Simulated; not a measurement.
# Zn2Al4Ir8, a composed functional: a self-consistent calculation at fixed positions

Program: an electronic-structure code (development build), plane waves with its own PAW datasets. The cell is a known structure type with other elements put in, at an estimated volume. It was generated, and needn't be a real material.

## Input

Lengths are in Å, energies in eV and positions fractional. Keys for the starting density, mixing and convergence are left out.

```yaml
crystal:
  lattice:
    - [0.0, 4.43472996, 4.43472996]
    - [4.43472996, 0.0, 4.43472996]
    - [4.43472996, 4.43472996, 0.0]
  atoms:
    - { symbol: Zn, position: [0.125, 0.125, 0.125] }
    - { symbol: Zn, position: [0.875, 0.875, 0.875] }
    - { symbol: Al, position: [0.5, 0.5, 0.5] }
    - { symbol: Al, position: [0.0, 0.5, 0.5] }
    - { symbol: Al, position: [0.5, 0.5, 0.0] }
    - { symbol: Al, position: [0.5, 0.0, 0.5] }
    - { symbol: Ir, position: [0.2641, 0.2641, 0.2641] }
    - { symbol: Ir, position: [0.2923, 0.7359, 0.7359] }
    - { symbol: Ir, position: [0.2641, 0.2641, 0.7077] }
    - { symbol: Ir, position: [0.7359, 0.2923, 0.7359] }
    - { symbol: Ir, position: [0.7077, 0.2641, 0.2641] }
    - { symbol: Ir, position: [0.7359, 0.7359, 0.7359] }
    - { symbol: Ir, position: [0.2641, 0.7077, 0.2641] }
    - { symbol: Ir, position: [0.7359, 0.7359, 0.2923] }
kpoints:
  mp_grid: { grid: [4, 4, 4], shift: [0.0, 0.0, 0.0] }
magnetization:
  spin_polarized: false
scf:
  occupations: { method: fermi_dirac }
  lower_state_search: "off"
hamiltonian:
  pseudopotentials: { kind: paw }
  xc: { exchange: { rpw86: 0.31, b88: 0.69 }, correlation: pbe }
basis:
  ecutwfc: 420
```

## Result

- Free energy: -104695.9239 eV per cell, -7478.2803 eV per atom (its zero depends on the PAW datasets)
- Energy extrapolated to zero smearing: -104695.8103 eV per cell
- Valence electrons: 172
- k-points at the start of the run: 8
- Spin: not polarised

Electrons near each atom are the smooth valence density's integral over a sphere (radii in Å: Zn 1.40, Al 1.40, Ir 1.40). The spheres may overlap, only waves up to 11 Å⁻¹ are summed, and the values aren't ionic charges.

| Atom | Electrons |
|---|---|
| Zn 1 | 13.24 |
| Zn 2 | 13.24 |
| Al 3 | 6.14 |
| Al 4 | 6.14 |
| Al 5 | 6.14 |
| Al 6 | 6.14 |
| Ir 7 | 16.88 |
| Ir 8 | 16.88 |
| Ir 9 | 16.88 |
| Ir 10 | 16.88 |
| Ir 11 | 16.88 |
| Ir 12 | 16.88 |
| Ir 13 | 16.88 |
| Ir 14 | 16.88 |

Long-wave Fourier components of the smooth valence density, as its integral over the cell times exp(-iG·r), in electrons:

| h k l | d, Å | Re | Im |
|---|---|---|---|
| 0 0 1 | 5.121 | -3.81 | 0.00 |
| 0 1 0 | 5.121 | -3.81 | 0.00 |
| 1 0 0 | 5.121 | -3.81 | 0.00 |
| 1 1 1 | 5.121 | 3.81 | 0.00 |
| 0 1 -1 | 3.136 | 19.9 | 0.00 |
| 1 0 -1 | 3.136 | 19.9 | 0.00 |
| 1 1 2 | 3.136 | -19.9 | 0.00 |
| 1 2 1 | 3.136 | -19.9 | 0.00 |
| 1 -1 0 | 3.136 | 19.9 | 0.00 |
| 2 1 1 | 3.136 | -19.9 | 0.00 |
| 0 1 2 | 2.674 | -8.59 | 0.00 |
| 0 2 1 | 2.674 | -8.59 | 0.00 |
| 1 0 2 | 2.674 | -8.59 | 0.00 |
| 1 2 2 | 2.674 | -8.59 | 0.00 |

This state isn't known to be the ground state.
